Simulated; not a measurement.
# Ag2Cd4Ga2S8, PBE: a self-consistent calculation at fixed positions

Program: an electronic-structure code (development build), plane waves with its own PAW datasets. The cell is a slab in vacuum. It was generated, and needn't be a real material.

## Input

Lengths are in Å, energies in eV and positions fractional. Keys for the starting density, mixing and convergence are left out.

```yaml
crystal:
  lattice:
    - [6.529359, 0.0, 0.0]
    - [-0.064197, -6.849211, 0.0]
    - [0.0, 0.0, 20.65974]
  atoms:
    - { symbol: Ag, position: [0.515713, 0.333732, 0.149021] }
    - { symbol: Ag, position: [0.009129, 0.659014, 0.344384] }
    - { symbol: Cd, position: [0.495734, 0.821652, 0.246812] }
    - { symbol: Cd, position: [0.005551, 0.171064, 0.240779] }
    - { symbol: Cd, position: [0.51535, 0.819578, 0.047075] }
    - { symbol: Cd, position: [0.99762, 0.168924, 0.053424] }
    - { symbol: Ga, position: [0.499253, 0.321528, 0.343349] }
    - { symbol: Ga, position: [0.001698, 0.680907, 0.151835] }
    - { symbol: S, position: [0.399501, 0.169759, 0.249654] }
    - { symbol: S, position: [0.883616, 0.834141, 0.24001] }
    - { symbol: S, position: [0.394053, 0.174779, 0.047576] }
    - { symbol: S, position: [0.887546, 0.83095, 0.056721] }
    - { symbol: S, position: [0.35976, 0.666775, 0.150142] }
    - { symbol: S, position: [0.860331, 0.320802, 0.34167] }
    - { symbol: S, position: [0.379539, 0.63903, 0.34372] }
    - { symbol: S, position: [0.89808, 0.359525, 0.145663] }
kpoints:
  mp_grid: { grid: [3, 3, 1], shift: [0.0, 0.5, 0.0] }
magnetization:
  spin_polarized: false
scf:
  occupations: { method: fermi_dirac }
  lower_state_search: "off"
hamiltonian:
  pseudopotentials: { kind: paw }
  xc: pbe
basis:
  ecutwfc: 420
```

## Result

- Free energy: -62986.6122 eV per cell, -3936.6633 eV per atom (its zero depends on the PAW datasets)
- Energy extrapolated to zero smearing: -62986.6080 eV per cell
- Valence electrons: 192
- k-points at the start of the run: 5
- Spin: not polarised

Electrons near each atom are the smooth valence density's integral over a sphere (radii in Å: Ag 1.40, Cd 1.40, Ga 1.40, S 1.32). The spheres may overlap, only waves up to 11 Å⁻¹ are summed, and the values aren't ionic charges.

| Atom | Electrons |
|---|---|
| Ag 1 | 18.12 |
| Ag 2 | 18.00 |
| Cd 3 | 18.85 |
| Cd 4 | 18.83 |
| Cd 5 | 18.67 |
| Cd 6 | 18.75 |
| Ga 7 | 11.98 |
| Ga 8 | 12.25 |
| S 9 | 5.41 |
| S 10 | 5.45 |
| S 11 | 5.24 |
| S 12 | 5.38 |
| S 13 | 5.42 |
| S 14 | 5.29 |
| S 15 | 5.34 |
| S 16 | 5.48 |

Long-wave Fourier components of the smooth valence density, as the integral over the cell of the density times exp(-iG·r), in electrons:

| h k l | d, Å | Re | Im |
|---|---|---|---|
| 0 0 1 | 20.660 | 52.2 | -139 |
| 0 0 2 | 10.330 | -38.4 | -34.4 |
| 0 0 3 | 6.887 | 23.0 | -12.0 |
| 0 1 0 | 6.849 | 3.52 | 0.22 |
| 1 0 0 | 6.529 | 0.03 | 1.46 |
| 0 1 1 | 6.501 | 20.5 | -0.23 |
| 0 1 -1 | 6.501 | 20.8 | -8.30 |
| 1 0 1 | 6.226 | -5.03 | 1.86 |
| 1 0 -1 | 6.226 | -5.29 | 3.90 |
| 0 1 2 | 5.708 | 1.10 | -13.8 |
| 0 1 -2 | 5.708 | 16.6 | 13.9 |
| 1 0 2 | 5.519 | 1.68 | 8.02 |
| 1 0 -2 | 5.519 | -4.32 | -3.51 |
| 0 0 4 | 5.165 | -0.22 | -39.8 |

This state isn't known to be the ground state.
